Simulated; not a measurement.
# Cl2B6Pr4, a composed functional: a self-consistent calculation at fixed positions

Program: an electronic-structure code (development build), plane waves with its own PAW datasets. The cell is strained, with displaced atoms. It was generated, and needn't be a real material.

## Input

Lengths are in Å, energies in eV and positions fractional. Keys for the starting density, mixing and convergence are left out.

```yaml
crystal:
  lattice:
    - [3.940994, 0.021719, -0.050172]
    - [-1.951688, 3.411134, 0.050284]
    - [-0.198456, 0.11509, 15.731101]
  atoms:
    - { symbol: Cl, position: [0.05001, 0.047944, 0.492806] }
    - { symbol: Cl, position: [0.03614, 0.996536, 0.987498] }
    - { symbol: B, position: [0.684913, 0.842377, 0.263664] }
    - { symbol: B, position: [0.849726, 0.663677, 0.737368] }
    - { symbol: B, position: [0.175846, 0.767079, 0.244098] }
    - { symbol: B, position: [0.305959, 0.142173, 0.745] }
    - { symbol: B, position: [0.178896, 0.340587, 0.250188] }
    - { symbol: B, position: [0.802681, 0.160907, 0.73607] }
    - { symbol: Pr, position: [0.652128, 0.303685, 0.376827] }
    - { symbol: Pr, position: [0.326867, 0.689247, 0.869214] }
    - { symbol: Pr, position: [0.688214, 0.317991, 0.145434] }
    - { symbol: Pr, position: [0.347821, 0.637339, 0.634128] }
kpoints:
  mp_grid: { grid: [5, 5, 2], shift: [0.0, 0.5, 0.5] }
magnetization:
  spin_polarized: false
scf:
  occupations: { method: gaussian, width: 0.0268 }
  lower_state_search: "off"
hamiltonian:
  pseudopotentials: { kind: paw }
  xc:
    exchange: { pbe: { weight: 1.0, kappa: 1.292, mu: 0.217 } }
    correlation: pbesol
basis:
  ecutwfc: 420
```

## Result

- Free energy: -30917.9535 eV per cell, -2576.4961 eV per atom (its zero depends on the PAW datasets)
- Energy extrapolated to zero smearing: -30917.9402 eV per cell
- Valence electrons: 84
- k-points at the start of the run: 25
- Spin: not polarised

Electrons near each atom are the smooth valence density's integral over a sphere (radii in Å: Cl 1.28, B 1.15, Pr 1.40). The spheres may overlap, only waves up to 11 Å⁻¹ are summed, and the values aren't ionic charges.

| Atom | Electrons |
|---|---|
| Cl 1 | 6.30 |
| Cl 2 | 6.27 |
| B 3 | 2.84 |
| B 4 | 2.89 |
| B 5 | 2.99 |
| B 6 | 2.88 |
| B 7 | 2.98 |
| B 8 | 2.86 |
| Pr 9 | 10.54 |
| Pr 10 | 10.50 |
| Pr 11 | 10.65 |
| Pr 12 | 10.65 |

Long-wave Fourier components of the smooth valence density, as its integral over the cell times exp(-iG·r), in electrons:

| h k l | d, Å | Re | Im |
|---|---|---|---|
| 0 0 1 | 15.726 | -1.86 | 0.07 |
| 0 0 2 | 7.863 | -8.58 | 1.16 |
| 0 0 3 | 5.242 | -0.23 | 1.43 |
| 0 0 4 | 3.932 | -9.30 | 8.45 |
| 1 0 0 | 3.431 | -3.62 | -2.07 |
| 0 1 0 | 3.422 | -2.49 | -1.91 |
| 1 -1 0 | 3.398 | -5.42 | 0.41 |
| 1 0 -1 | 3.363 | -12.4 | -0.41 |
| 0 1 1 | 3.354 | -13.3 | 2.60 |
| 1 0 1 | 3.342 | 15.7 | -0.82 |
| 1 -1 -1 | 3.341 | 10.1 | -3.14 |
| 0 1 -1 | 3.333 | 15.4 | 3.17 |
| 1 -1 1 | 3.301 | -14.1 | 1.03 |
| 1 0 -2 | 3.162 | 5.68 | -2.08 |

This state isn't known to be the ground state.
